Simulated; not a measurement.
# Si2Re, r2SCANh: a self-consistent calculation at fixed positions

Program: an electronic-structure code (development build), plane waves with its own PAW datasets. The cell matches entry 1534882 of the Crystallography Open Database, at 1.037 times its volume per atom.

## Input

Lengths are in Å, energies in eV and positions fractional. Keys for the starting density, mixing and convergence are left out.

```yaml
crystal:
  lattice:
    - [0.0, 3.182325, 0.0]
    - [3.16613, 0.0, 0.0]
    - [1.583065, 1.591163, -3.885291]
  atoms:
    - { symbol: Si, position: [0.339, 0.339, 0.322] }
    - { symbol: Si, position: [0.661, 0.661, 0.678] }
    - { symbol: Re, position: [0.0, 0.0, 0.0] }
kpoints:
  mp_grid: { grid: [4, 4, 3], shift: [0, 0, 0] }
magnetization:
  spin_polarized: false
scf:
  occupations: { method: fermi_dirac }
hamiltonian:
  pseudopotentials: { kind: paw }
  xc: r2scanh
basis:
  ecutwfc: 500
```

## Result

The hybrid ran on the mesh above. Its free energy and density were then corrected to a 6×6×5 mesh, by adding the change that an r2SCAN run showed between the two meshes.

- Free energy: -12157.6288 eV per cell, -4052.5429 eV per atom (its zero depends on the PAW datasets)
- Valence electrons: 23
- k-points at the start of the run: 26
- Spin: not polarised

Electrons near each atom are the smooth valence density's integral over a sphere (radii in Å: Si 1.40, Re 1.40). The spheres may overlap, only waves up to 11 Å⁻¹ are summed, and the values aren't ionic charges.

| Atom | Electrons |
|---|---|
| Si 1 | 3.92 |
| Si 2 | 3.92 |
| Re 3 | 14.05 |

Long-wave Fourier components of the smooth valence density, as its integral over the cell times exp(-iG·r), in electrons:

| h k l | d, Å | Re | Im |
|---|---|---|---|
| 0 0 1 | 3.885 | 8.73 | 0.00 |
| 1 0 0 | 2.945 | 7.06 | 0.00 |
| 1 0 1 | 2.945 | 7.06 | 0.00 |
| 0 1 0 | 2.932 | 7.03 | 0.00 |
| 0 1 1 | 2.932 | 7.03 | 0.00 |
| 1 1 1 | 2.244 | 6.05 | 0.00 |
| 1 -1 0 | 2.244 | 6.05 | 0.00 |
| 1 0 2 | 2.009 | 4.51 | 0.00 |
| 1 0 -1 | 2.009 | 4.50 | 0.00 |
| 0 1 2 | 2.005 | 4.49 | 0.00 |
| 0 1 -1 | 2.005 | 4.49 | 0.00 |
| 1 1 2 | 1.944 | 4.26 | 0.00 |
| 1 -1 1 | 1.944 | 4.26 | 0.00 |
| 1 -1 -1 | 1.944 | 4.26 | 0.00 |

This state isn't known to be the ground state.
